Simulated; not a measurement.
# TeNi3O6, PBE: a self-consistent calculation at fixed positions

Program: an electronic-structure code (development build), plane waves with its own PAW datasets. The cell is strained, with displaced atoms. It was generated, and needn't be a real material.

## Input

Lengths are in Å, energies in eV and positions fractional. Keys for the starting density, mixing and convergence are left out.

```yaml
crystal:
  lattice:
    - [5.302171, -0.012029, -0.089359]
    - [-2.661503, 4.653197, 0.069516]
    - [-2.734846, 1.580843, 4.549659]
  atoms:
    - { symbol: Te, position: [0.190351, 0.877082, 0.414241] }
    - { symbol: Ni, position: [0.60744, 0.374448, 0.842218] }
    - { symbol: Ni, position: [0.387487, 0.690363, 0.024361] }
    - { symbol: O, position: [0.506064, 0.28485, 0.253936] }
    - { symbol: O, position: [0.760079, 0.914548, 0.241625] }
    - { symbol: O, position: [0.018034, 0.584912, 0.203052] }
    - { symbol: Ni, position: [0.800337, 0.084463, 0.550901] }
    - { symbol: O, position: [0.583183, 0.804447, 0.754494] }
    - { symbol: O, position: [0.258235, 0.085335, 0.804755] }
    - { symbol: O, position: [0.923092, 0.414812, 0.704543] }
kpoints:
  mp_grid: { grid: [4, 4, 4], shift: [0.5, 0.5, 0.0] }
magnetization:
  spin_polarized: false
scf:
  occupations: { method: fermi_dirac }
  lower_state_search: "off"
hamiltonian:
  pseudopotentials: { kind: paw }
  xc: pbe
basis:
  ecutwfc: 420
```

## Result

- Free energy: -27891.6852 eV per cell, -2789.1685 eV per atom (its zero depends on the PAW datasets)
- Energy extrapolated to zero smearing: -27891.5315 eV per cell
- Valence electrons: 106
- k-points at the start of the run: 32
- Spin: not polarised

Electrons near each atom are the smooth valence density's integral over a sphere (radii in Å: Te 1.40, Ni 1.38, O 0.95). The spheres may overlap, only waves up to 11 Å⁻¹ are summed, and the values aren't ionic charges.

| Atom | Electrons |
|---|---|
| Te 1 | 14.33 |
| Ni 2 | 17.88 |
| Ni 3 | 17.84 |
| O 4 | 5.62 |
| O 5 | 5.63 |
| O 6 | 5.56 |
| Ni 7 | 18.60 |
| O 8 | 5.82 |
| O 9 | 5.62 |
| O 10 | 5.51 |

Long-wave Fourier components of the smooth valence density, as its integral over the cell times exp(-iG·r), in electrons:

| h k l | d, Å | Re | Im |
|---|---|---|---|
| 0 0 1 | 4.495 | 0.98 | 9.07 |
| 1 -1 -1 | 4.412 | 3.16 | -3.00 |
| 0 1 0 | 4.379 | 5.78 | 3.61 |
| 1 0 0 | 4.317 | -14.4 | 7.95 |
| 0 1 1 | 3.846 | -10.7 | 4.00 |
| 1 0 -1 | 3.841 | -10.9 | -2.30 |
| 1 -1 0 | 3.745 | -13.1 | 1.61 |
| 1 -1 -2 | 2.769 | -38.8 | 17.1 |
| 0 1 -1 | 2.715 | -38.5 | 13.1 |
| 1 0 1 | 2.687 | -33.2 | -18.0 |
| 1 -2 -1 | 2.679 | 35.9 | -7.06 |
| 1 1 0 | 2.670 | 29.4 | 1.07 |
| 2 -1 -1 | 2.650 | 30.6 | -4.55 |
| 1 0 -2 | 2.351 | -6.55 | 1.47 |

This state isn't known to be the ground state.
